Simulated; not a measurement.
# PGe4O9, a composed functional: a self-consistent calculation at fixed positions

Program: an electronic-structure code (development build), plane waves with its own PAW datasets. The cell is a known structure type with other elements put in, then strained and with its atoms displaced. It was generated, and needn't be a real material.

## Input

Lengths are in Å, energies in eV and positions fractional. Keys for the starting density, mixing and convergence are left out.

```yaml
crystal:
  lattice:
    - [3.462971, 5.45261, 0.079006]
    - [3.471673, -5.458181, 0.044585]
    - [5.014985, -0.01672, -3.943461]
  atoms:
    - { symbol: P, position: [0.01236, 0.013075, 0.971297] }
    - { symbol: Ge, position: [0.308877, 0.69188, 0.991315] }
    - { symbol: O, position: [0.874512, 0.713281, 0.53333] }
    - { symbol: O, position: [0.294391, 0.136786, 0.500098] }
    - { symbol: Ge, position: [0.602733, 0.185103, 0.301812] }
    - { symbol: Ge, position: [0.819611, 0.405709, 0.656382] }
    - { symbol: O, position: [0.77141, 0.242627, 0.987174] }
    - { symbol: Ge, position: [0.974906, 0.00405, 0.51264] }
    - { symbol: O, position: [0.120379, 0.271656, 0.183232] }
    - { symbol: O, position: [0.696913, 0.853095, 0.841616] }
    - { symbol: O, position: [0.464258, 0.101006, 0.840673] }
    - { symbol: O, position: [0.88803, 0.531811, 0.191103] }
    - { symbol: O, position: [0.509985, 0.89482, 0.61166] }
    - { symbol: O, position: [0.157895, 0.517129, 0.332445] }
kpoints:
  mp_grid: { grid: [5, 5, 5], shift: [0.0, 0.0, 0.5] }
magnetization:
  spin_polarized: false
scf:
  occupations: { method: fermi_dirac }
  lower_state_search: "off"
hamiltonian:
  pseudopotentials: { kind: paw }
  xc: { exchange: { pbe: 0.39, rpbe: 0.61 }, correlation: vwn5 }
total_charge: 1
basis:
  ecutwfc: 420
```

## Result

- Free energy: -23289.9654 eV per cell, -1663.5690 eV per atom (its zero depends on the PAW datasets)
- Energy extrapolated to zero smearing: -23289.9622 eV per cell
- Valence electrons: 114
- k-points at the start of the run: 63
- Spin: not polarised

Electrons near each atom are the smooth valence density's integral over a sphere (radii in Å: P 1.39, Ge 1.40, O 0.95). The spheres may overlap, only waves up to 11 Å⁻¹ are summed, and the values aren't ionic charges.

| Atom | Electrons |
|---|---|
| P 1 | 3.40 |
| Ge 2 | 16.85 |
| O 3 | 6.11 |
| O 4 | 5.91 |
| Ge 5 | 16.19 |
| Ge 6 | 16.06 |
| O 7 | 6.01 |
| Ge 8 | 17.46 |
| O 9 | 6.11 |
| O 10 | 6.12 |
| O 11 | 5.96 |
| O 12 | 5.81 |
| O 13 | 6.13 |
| O 14 | 6.16 |

Long-wave Fourier components of the smooth valence density, as its integral over the cell times exp(-iG·r), in electrons:

| h k l | d, Å | Re | Im |
|---|---|---|---|
| 1 -1 0 | 5.455 | -22.3 | -1.57 |
| 0 1 1 | 5.412 | -22.4 | 16.0 |
| 1 0 1 | 5.393 | -22.9 | -15.3 |
| 1 0 0 | 4.073 | 6.67 | 11.1 |
| 0 1 0 | 4.062 | 7.59 | -9.65 |
| 0 0 1 | 4.032 | -9.07 | 0.10 |
| 1 1 1 | 3.256 | 23.7 | -1.14 |
| 1 -1 -1 | 3.252 | -14.4 | 12.2 |
| 1 -1 1 | 3.233 | -12.6 | 16.1 |
| 1 -2 -1 | 3.145 | -1.21 | -7.99 |
| 2 -1 1 | 3.134 | -1.70 | -4.76 |
| 1 1 2 | 3.109 | -1.93 | -1.31 |
| 2 -1 0 | 2.804 | 33.5 | -6.99 |
| 2 0 1 | 2.797 | -32.2 | -4.83 |

This state isn't known to be the ground state.
